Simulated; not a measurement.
# Lu4N12C6, PBE: a self-consistent calculation at fixed positions

Program: an electronic-structure code (development build), plane waves with its own PAW datasets. The cell is a slab in vacuum. It was generated, and needn't be a real material.

## Input

Lengths are in Å, energies in eV and positions fractional. Keys for the starting density, mixing and convergence are left out.

```yaml
crystal:
  lattice:
    - [6.339455, 0.0, 0.0]
    - [3.166832, 5.416426, 0.0]
    - [0.0, 0.0, 26.77673786]
  atoms:
    - { symbol: Lu, position: [0.196818, 0.191604, 0.31743971] }
    - { symbol: Lu, position: [0.554654, 0.477932, 0.51880506] }
    - { symbol: Lu, position: [0.093151, 0.032361, 0.44912482] }
    - { symbol: Lu, position: [0.439692, 0.314453, 0.64721776] }
    - { symbol: "N", position: [0.118602, 0.908751, 0.36538017] }
    - { symbol: "N", position: [0.481144, 0.183699, 0.56216458] }
    - { symbol: "N", position: [0.668497, 0.214017, 0.45006602] }
    - { symbol: "N", position: [0.018287, 0.486812, 0.6444985] }
    - { symbol: "N", position: [0.140056, 0.669281, 0.48555719] }
    - { symbol: "N", position: [0.508883, 0.94038, 0.68248811] }
    - { symbol: "N", position: [0.358651, 0.127108, 0.40089493] }
    - { symbol: "N", position: [0.717095, 0.409107, 0.60038645] }
    - { symbol: "N", position: [0.02716, 0.608355, 0.32180768] }
    - { symbol: "N", position: [0.374775, 0.899962, 0.51792104] }
    - { symbol: "N", position: [0.907116, 0.431634, 0.47824913] }
    - { symbol: "N", position: [0.258761, 0.718706, 0.6788741] }
    - { symbol: C, position: [0.020615, 0.551908, 0.48309306] }
    - { symbol: C, position: [0.377496, 0.819874, 0.68256029] }
    - { symbol: C, position: [0.077987, 0.762972, 0.34409776] }
    - { symbol: C, position: [0.429228, 0.039629, 0.54073066] }
    - { symbol: C, position: [0.512276, 0.170406, 0.42481084] }
    - { symbol: C, position: [0.866757, 0.454563, 0.62400149] }
kpoints:
  mp_grid: { grid: [4, 4, 1], shift: [0.0, 0.5, 0.0] }
magnetization:
  spin_polarized: false
scf:
  occupations: { method: fermi_dirac }
  lower_state_search: "off"
hamiltonian:
  pseudopotentials: { kind: paw }
  xc: pbe
efield:
  axis: 3
  dipole_correction: true
basis:
  ecutwfc: 420
```

## Result

- Free energy: -65049.9584 eV per cell, -2956.8163 eV per atom (its zero depends on the PAW datasets)
- Energy extrapolated to zero smearing: -65049.8226 eV per cell
- Valence electrons: 184
- k-points at the start of the run: 8
- Spin: not polarised

Electrons near each atom are the smooth valence density's integral over a sphere (radii in Å: Lu 1.40, N 1.02, C 1.06). The spheres may overlap, only waves up to 11 Å⁻¹ are summed, and the values aren't ionic charges.

| Atom | Electrons |
|---|---|
| Lu 1 | 22.68 |
| Lu 2 | 22.86 |
| Lu 3 | 22.87 |
| Lu 4 | 22.75 |
| N 5 | 5.38 |
| N 6 | 5.29 |
| N 7 | 5.13 |
| N 8 | 5.28 |
| N 9 | 5.19 |
| N 10 | 4.91 |
| N 11 | 5.16 |
| N 12 | 5.21 |
| N 13 | 5.11 |
| N 14 | 5.32 |
| N 15 | 5.24 |
| N 16 | 5.25 |
| C 17 | 4.78 |
| C 18 | 4.83 |
| C 19 | 5.01 |
| C 20 | 5.06 |
| C 21 | 4.61 |
| C 22 | 5.10 |

Long-wave Fourier components of the smooth valence density, as its integral over the cell times exp(-iG·r), in electrons:

| h k l | d, Å | Re | Im |
|---|---|---|---|
| 0 0 1 | 26.777 | -136 | -1.14 |
| 0 0 2 | 13.388 | 39.6 | -0.53 |
| 0 0 3 | 8.926 | 18.8 | -0.57 |
| 0 0 4 | 6.694 | -2.75 | 11.3 |
| 1 0 0 | 5.473 | -14.9 | -44.4 |
| 1 1 0 | 5.470 | 9.69 | -10.3 |
| 0 1 0 | 5.416 | -2.31 | -42.7 |
| 1 0 1 | 5.362 | -5.31 | -17.7 |
| 1 0 -1 | 5.362 | 32.1 | 64.7 |
| 1 1 1 | 5.359 | -40.5 | 20.0 |
| 1 1 -1 | 5.359 | 0.90 | -0.51 |
| 0 0 5 | 5.355 | -44.6 | -26.8 |
| 0 1 1 | 5.309 | -0.87 | 3.47 |
| 0 1 -1 | 5.309 | 9.21 | 55.8 |

This state isn't known to be the ground state.
